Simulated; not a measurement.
# Zr2Mo4, r2SCAN: a self-consistent calculation at fixed positions

Program: an electronic-structure code (development build), plane waves with its own PAW datasets. The cell is a slab in vacuum. It was generated, and needn't be a real material.

## Input

Lengths are in Å, energies in eV and positions fractional. Keys for the starting density, mixing and convergence are left out.

```yaml
crystal:
  lattice:
    - [5.362118, 0.0, 0.0]
    - [2.633851, 4.609616, 0.0]
    - [0.0, 0.0, 20.25975219]
  atoms:
    - { symbol: Zr, position: [0.18092, 0.168597, 0.49625738] }
    - { symbol: Zr, position: [0.513585, 0.559755, 0.58044897] }
    - { symbol: Mo, position: [0.723782, 0.64032, 0.41955104] }
    - { symbol: Mo, position: [0.811521, 0.906203, 0.52082605] }
    - { symbol: Mo, position: [0.711961, 0.151451, 0.4198478] }
    - { symbol: Mo, position: [0.171347, 0.633001, 0.43493537] }
kpoints:
  mp_grid: { grid: [4, 4, 1], shift: [0.5, 0.5, 0.0] }
magnetization:
  spin_polarized: false
scf:
  occupations: { method: gaussian, width: 0.2781 }
  lower_state_search: "off"
hamiltonian:
  pseudopotentials: { kind: paw }
  xc: r2scan
efield:
  axis: 3
  dipole_correction: true
  amplitude: 0.292
basis:
  ecutwfc: 500
```

## Result

- Free energy: -28250.7250 eV per cell, -4708.4542 eV per atom (its zero depends on the PAW datasets)
- Energy extrapolated to zero smearing: -28250.5325 eV per cell
- Valence electrons: 80
- k-points at the start of the run: 8
- Spin: not polarised

Electrons near each atom are the smooth valence density's integral over a sphere (radii in Å: Zr 1.40, Mo 1.40). The spheres may overlap, only waves up to 11 Å⁻¹ are summed, and the values aren't ionic charges.

| Atom | Electrons |
|---|---|
| Zr 1 | 9.98 |
| Zr 2 | 9.72 |
| Mo 3 | 12.79 |
| Mo 4 | 12.85 |
| Mo 5 | 12.89 |
| Mo 6 | 12.91 |

Long-wave Fourier components of the smooth valence density, as its integral over the cell times exp(-iG·r), in electrons:

| h k l | d, Å | Re | Im |
|---|---|---|---|
| 0 0 1 | 20.260 | -72.6 | -11.7 |
| 0 0 2 | 10.130 | 53.0 | 19.7 |
| 0 0 3 | 6.753 | -28.0 | -21.9 |
| 0 0 4 | 5.065 | 4.81 | 18.3 |
| 1 0 0 | 4.656 | 0.27 | 14.3 |
| 1 1 0 | 4.614 | 3.76 | 9.91 |
| 0 1 0 | 4.610 | -2.36 | 8.89 |
| 1 0 1 | 4.537 | 3.15 | -15.7 |
| 1 0 -1 | 4.537 | -5.66 | -8.69 |
| 1 1 1 | 4.499 | 1.56 | -7.32 |
| 1 1 -1 | 4.499 | -6.80 | -11.3 |
| 0 1 1 | 4.495 | 1.39 | -7.26 |
| 0 1 -1 | 4.495 | 0.36 | -8.38 |
| 1 0 2 | 4.230 | -3.02 | 12.7 |

This state isn't known to be the ground state.
